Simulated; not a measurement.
# O3NbCu, r2SCAN50: a self-consistent calculation at fixed positions

Program: an electronic-structure code (development build), plane waves with its own PAW datasets. The cell is a known structure type with other elements put in, at an estimated volume, with no exact symmetry. It was generated, and needn't be a real material.

## Input

Lengths are in Å, energies in eV and positions fractional. Keys for the starting density, mixing and convergence are left out.

```yaml
crystal:
  lattice:
    - [5.07273, 0.0, 0.0]
    - [2.425849, 4.958352, 0.0]
    - [-2.458669, 1.171665, 4.21986]
  atoms:
    - { symbol: O, position: [0.3546, 0.2248, 0.9717] }
    - { symbol: Nb, position: [0.2087, 0.9368, 0.852], spin: 1.0 }
    - { symbol: O, position: [0.0112, 0.7636, 0.5628] }
    - { symbol: O, position: [0.2734, 0.7679, 0.2073] }
    - { symbol: Cu, position: [0.2214, 0.429, 0.3612], spin: 1.0 }
kpoints:
  mp_grid: { grid: [3, 2, 3], shift: [0, 0, 0] }
magnetization:
  spin_polarized: true
scf:
  occupations: { method: fermi_dirac }
hamiltonian:
  pseudopotentials: { kind: paw }
  xc: r2scan50
basis:
  ecutwfc: 500
```

## Result

The hybrid ran on the mesh above. Its free energy and density were then corrected to a 5×4×4 mesh, by adding the change that an r2SCAN run showed between the two meshes.

- Free energy: -12887.8179 eV per cell, -2577.5636 eV per atom (its zero depends on the PAW datasets)
- Valence electrons: 50
- k-points at the start of the run: 10
- Spin: collinear, with every site's spin moment under 0.01 μB

Electrons near each atom are the smooth valence density's integral over a sphere (radii in Å: O 0.95, Nb 1.40, Cu 1.40). The spheres may overlap, only waves up to 11 Å⁻¹ are summed, and the values aren't ionic charges.

| Atom | Electrons |
|---|---|
| O 1 | 5.58 |
| Nb 2 | 11.67 |
| O 3 | 5.70 |
| O 4 | 5.70 |
| Cu 5 | 17.98 |

Long-wave Fourier components of the smooth valence density, as the integral over the cell of the density times exp(-iG·r), in electrons:

| h k l | d, Å | Re | Im |
|---|---|---|---|
| 0 1 0 | 4.778 | -4.64 | 1.88 |
| 0 0 1 | 4.220 | -3.58 | -7.89 |
| 1 0 -1 | 4.179 | 0.87 | -1.82 |
| 1 1 0 | 4.179 | -3.17 | 13.2 |
| 1 0 0 | 3.829 | 6.24 | -33.3 |
| 1 1 -1 | 3.705 | -6.06 | -20.1 |
| 0 1 1 | 3.690 | 10.2 | 14.0 |
| 0 1 -1 | 2.812 | 15.6 | -15.8 |
| 1 -1 -1 | 2.781 | -19.2 | -12.8 |
| 1 2 0 | 2.732 | 16.2 | -0.44 |
| 1 1 1 | 2.548 | 13.1 | -7.06 |
| 2 1 -1 | 2.535 | -11.7 | -4.51 |
| 1 0 -2 | 2.511 | -16.7 | 3.62 |
| 1 -1 0 | 2.449 | 1.61 | 0.90 |

This state isn't known to be the ground state.
